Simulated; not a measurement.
# Mn2O4H4, r2SCAN: a self-consistent calculation at fixed positions

Program: an electronic-structure code (development build), plane waves with its own PAW datasets. The cell is a known structure type with other elements put in, at an estimated volume. It was generated, and needn't be a real material.

## Input

Lengths are in Å, energies in eV and positions fractional. Keys for the starting density, mixing and convergence are left out.

```yaml
crystal:
  lattice:
    - [3.26690807, 5.65844561, 0.0]
    - [-1.63345404, 2.82922281, 0.0]
    - [0.0, 0.0, 4.50330713]
  atoms:
    - { symbol: Mn, position: [0.0, 0.0, 0.0] }
    - { symbol: Mn, position: [0.5, 0.0, 0.0] }
    - { symbol: O, position: [0.16665, 0.3334, 0.226] }
    - { symbol: O, position: [0.66665, 0.3334, 0.226] }
    - { symbol: O, position: [0.33335, 0.6666, 0.774] }
    - { symbol: O, position: [0.83335, 0.6666, 0.774] }
    - { symbol: H, position: [0.16665, 0.3334, 0.446] }
    - { symbol: H, position: [0.66665, 0.3334, 0.446] }
    - { symbol: H, position: [0.33335, 0.6666, 0.554] }
    - { symbol: H, position: [0.83335, 0.6666, 0.554] }
kpoints:
  mp_grid: { grid: [3, 6, 4], shift: [0.0, 0.0, 0.5] }
magnetization:
  spin_polarized: true
scf:
  occupations: { method: cold, width: 0.2787 }
hamiltonian:
  pseudopotentials: { kind: paw }
  xc: r2scan
basis:
  ecutwfc: 500
```

## Result

- Free energy: -10149.3879 eV per cell, -1014.9388 eV per atom (its zero depends on the PAW datasets)
- Energy extrapolated to zero smearing: -10149.3879 eV per cell
- Valence electrons: 58
- k-points at the start of the run: 36 (the crystal's symmetry wasn't imposed)
- Spin: collinear
- Total spin moment of the cell: about 0.0 μB

Electrons near each atom are the smooth valence density's integral over a sphere (radii in Å: Mn 1.40, O 0.95, H 0.66). The spheres may overlap, only waves up to 11 Å⁻¹ are summed, and the values aren't ionic charges. The spin moments are the program's own, from other spheres that don't overlap.

| Atom | Electrons | Spin moment, μB |
|---|---|---|
| Mn 1 | 14.28 | -4.19 |
| Mn 2 | 14.28 | 4.19 |
| O 3 | 5.89 | -0.01 |
| O 4 | 5.89 | 0.01 |
| O 5 | 5.89 | 0.01 |
| O 6 | 5.89 | -0.01 |
| H 7 | 1.00 | 0.00 |
| H 8 | 1.00 | 0.00 |
| H 9 | 1.00 | 0.00 |
| H 10 | 1.00 | 0.00 |

Long-wave Fourier components of the smooth valence density, as its integral over the cell times exp(-iG·r), in electrons:

| h k l | d, Å | Re | Im |
|---|---|---|---|
| 0 0 1 | 4.503 | 25.3 | 0.00 |
| 0 1 0 | 2.829 | 10.3 | 0.00 |
| 2 0 0 | 2.829 | 10.3 | 0.00 |
| 2 1 0 | 2.829 | 10.3 | 0.00 |
| 0 1 1 | 2.396 | 4.05 | 0.00 |
| 0 1 -1 | 2.396 | 31.0 | 0.00 |
| 2 0 1 | 2.396 | 4.05 | 0.00 |
| 2 0 -1 | 2.396 | 31.0 | 0.00 |
| 2 1 1 | 2.396 | 31.0 | 0.00 |
| 2 1 -1 | 2.396 | 4.04 | 0.00 |
| 0 0 2 | 2.252 | 4.36 | 0.00 |
| 0 1 2 | 1.762 | 15.8 | 0.00 |
| 0 1 -2 | 1.762 | 19.7 | 0.00 |
| 2 0 2 | 1.762 | 15.8 | 0.00 |

This state isn't known to be the ground state.
